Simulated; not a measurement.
# CdNa4P2, PBE: a self-consistent calculation at fixed positions

Program: an electronic-structure code (development build), plane waves with its own PAW datasets. The cell is strained, with displaced atoms. It was generated, and needn't be a real material.

## Input

Lengths are in Å, energies in eV and positions fractional. Keys for the starting density, mixing and convergence are left out.

```yaml
crystal:
  lattice:
    - [2.850959, 4.972272, 0.042037]
    - [-2.807519, 4.947192, 0.011757]
    - [-2.774057, 1.689874, 8.839417]
  atoms:
    - { symbol: Cd, position: [0.033424, 0.999451, 0.025811] }
    - { symbol: Na, position: [0.386177, 0.183779, 0.197607] }
    - { symbol: Na, position: [0.635563, 0.802945, 0.836181] }
    - { symbol: P, position: [0.073844, 0.821458, 0.267406] }
    - { symbol: P, position: [0.912195, 0.17076, 0.743118] }
    - { symbol: Na, position: [0.26186, 0.561985, 0.613288] }
    - { symbol: Na, position: [0.781629, 0.413832, 0.361895] }
kpoints:
  mp_grid: { grid: [4, 4, 2], shift: [0.0, 0.0, 0.0] }
magnetization:
  spin_polarized: false
scf:
  occupations: { method: fermi_dirac }
  lower_state_search: "off"
hamiltonian:
  pseudopotentials: { kind: paw }
  xc: pbe
basis:
  ecutwfc: 420
```

## Result

- Free energy: -15712.3761 eV per cell, -2244.6252 eV per atom (its zero depends on the PAW datasets)
- Energy extrapolated to zero smearing: -15712.3644 eV per cell
- Valence electrons: 66
- k-points at the start of the run: 20
- Spin: not polarised

Electrons near each atom are the smooth valence density's integral over a sphere (radii in Å: Cd 1.40, Na 1.40, P 1.39). The spheres may overlap, only waves up to 11 Å⁻¹ are summed, and the values aren't ionic charges.

| Atom | Electrons |
|---|---|
| Cd 1 | 19.00 |
| Na 2 | 8.15 |
| Na 3 | 8.15 |
| P 4 | 4.55 |
| P 5 | 4.19 |
| Na 6 | 8.14 |
| Na 7 | 8.14 |

Long-wave Fourier components of the smooth valence density, as its integral over the cell times exp(-iG·r), in electrons:

| h k l | d, Å | Re | Im |
|---|---|---|---|
| 0 0 1 | 8.845 | 13.2 | -4.63 |
| 1 1 0 | 4.865 | 14.5 | -3.03 |
| 1 0 0 | 4.863 | 12.9 | -2.64 |
| 0 1 1 | 4.812 | 16.9 | -1.34 |
| 1 1 1 | 4.662 | 4.48 | -6.08 |
| 1 0 -1 | 4.602 | 13.5 | 2.09 |
| 0 1 0 | 4.599 | 11.7 | -0.63 |
| 0 0 2 | 4.422 | -0.90 | -2.71 |
| 1 0 1 | 3.987 | 7.52 | -3.95 |
| 1 1 -1 | 3.951 | 6.58 | -2.61 |
| 0 1 2 | 3.932 | 4.28 | -0.93 |
| 1 1 2 | 3.643 | 33.6 | -9.39 |
| 0 1 -1 | 3.606 | 37.5 | 4.27 |
| 1 0 -2 | 3.587 | 37.6 | -0.85 |

This state isn't known to be the ground state.
